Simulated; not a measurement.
# K2RhF6, PBE: a self-consistent calculation at fixed positions

Program: an electronic-structure code (development build), plane waves with its own PAW datasets. The cell is a known structure type with other elements put in, at an estimated volume. It was generated, and needn't be a real material.

## Input

Lengths are in Å, energies in eV and positions fractional. Keys for the starting density, mixing and convergence are left out.

```yaml
crystal:
  lattice:
    - [0.0, 4.140302, 4.140302]
    - [4.140302, 0.0, 4.140302]
    - [4.140302, 4.140302, 0.0]
  atoms:
    - { symbol: K, position: [0.25, 0.25, 0.25] }
    - { symbol: K, position: [0.75, 0.75, 0.75] }
    - { symbol: Rh, position: [0.0, 0.0, 0.0] }
    - { symbol: F, position: [0.76074, 0.23926, 0.23926] }
    - { symbol: F, position: [0.23926, 0.76074, 0.23926] }
    - { symbol: F, position: [0.23926, 0.76074, 0.76074] }
    - { symbol: F, position: [0.76074, 0.23926, 0.76074] }
    - { symbol: F, position: [0.23926, 0.23926, 0.76074] }
    - { symbol: F, position: [0.76074, 0.76074, 0.23926] }
kpoints:
  mp_grid: { grid: [4, 4, 4], shift: [0.0, 0.0, 0.0] }
magnetization:
  spin_polarized: false
scf:
  occupations: { method: gaussian, width: 0.0376 }
  lower_state_search: "off"
hamiltonian:
  pseudopotentials: { kind: paw }
  xc: pbe
basis:
  ecutwfc: 420
```

## Result

- Free energy: -14331.6662 eV per cell, -1592.4074 eV per atom (its zero depends on the PAW datasets)
- Energy extrapolated to zero smearing: -14331.6580 eV per cell
- Valence electrons: 77
- k-points at the start of the run: 8
- Spin: not polarised

Electrons near each atom are the smooth valence density's integral over a sphere (radii in Å: K 1.40, Rh 1.40, F 0.96). The spheres may overlap, only waves up to 11 Å⁻¹ are summed, and the values aren't ionic charges.

| Atom | Electrons |
|---|---|
| K 1 | 7.82 |
| K 2 | 7.82 |
| Rh 3 | 16.56 |
| F 4 | 6.65 |
| F 5 | 6.65 |
| F 6 | 6.65 |
| F 7 | 6.65 |
| F 8 | 6.65 |
| F 9 | 6.65 |

Long-wave Fourier components of the smooth valence density, as the integral over the cell of the density times exp(-iG·r), in electrons:

| h k l | d, Å | Re | Im |
|---|---|---|---|
| 0 0 1 | 4.781 | 16.1 | 0.00 |
| 0 1 0 | 4.781 | 16.1 | 0.00 |
| 1 0 0 | 4.781 | 16.1 | 0.00 |
| 1 1 1 | 4.781 | 16.1 | 0.00 |
| 0 1 1 | 4.140 | 12.6 | 0.00 |
| 1 0 1 | 4.140 | 12.6 | 0.00 |
| 1 1 0 | 4.140 | 12.6 | 0.00 |
| 1 2 1 | 2.928 | 9.51 | 0.00 |
| 2 1 1 | 2.928 | 9.51 | 0.00 |
| 0 1 -1 | 2.928 | 9.51 | 0.00 |
| 1 0 -1 | 2.928 | 9.51 | 0.00 |
| 1 1 2 | 2.928 | 9.51 | 0.00 |
| 1 -1 0 | 2.928 | 9.51 | 0.00 |
| 0 1 2 | 2.497 | 8.18 | 0.00 |

This state isn't known to be the ground state.
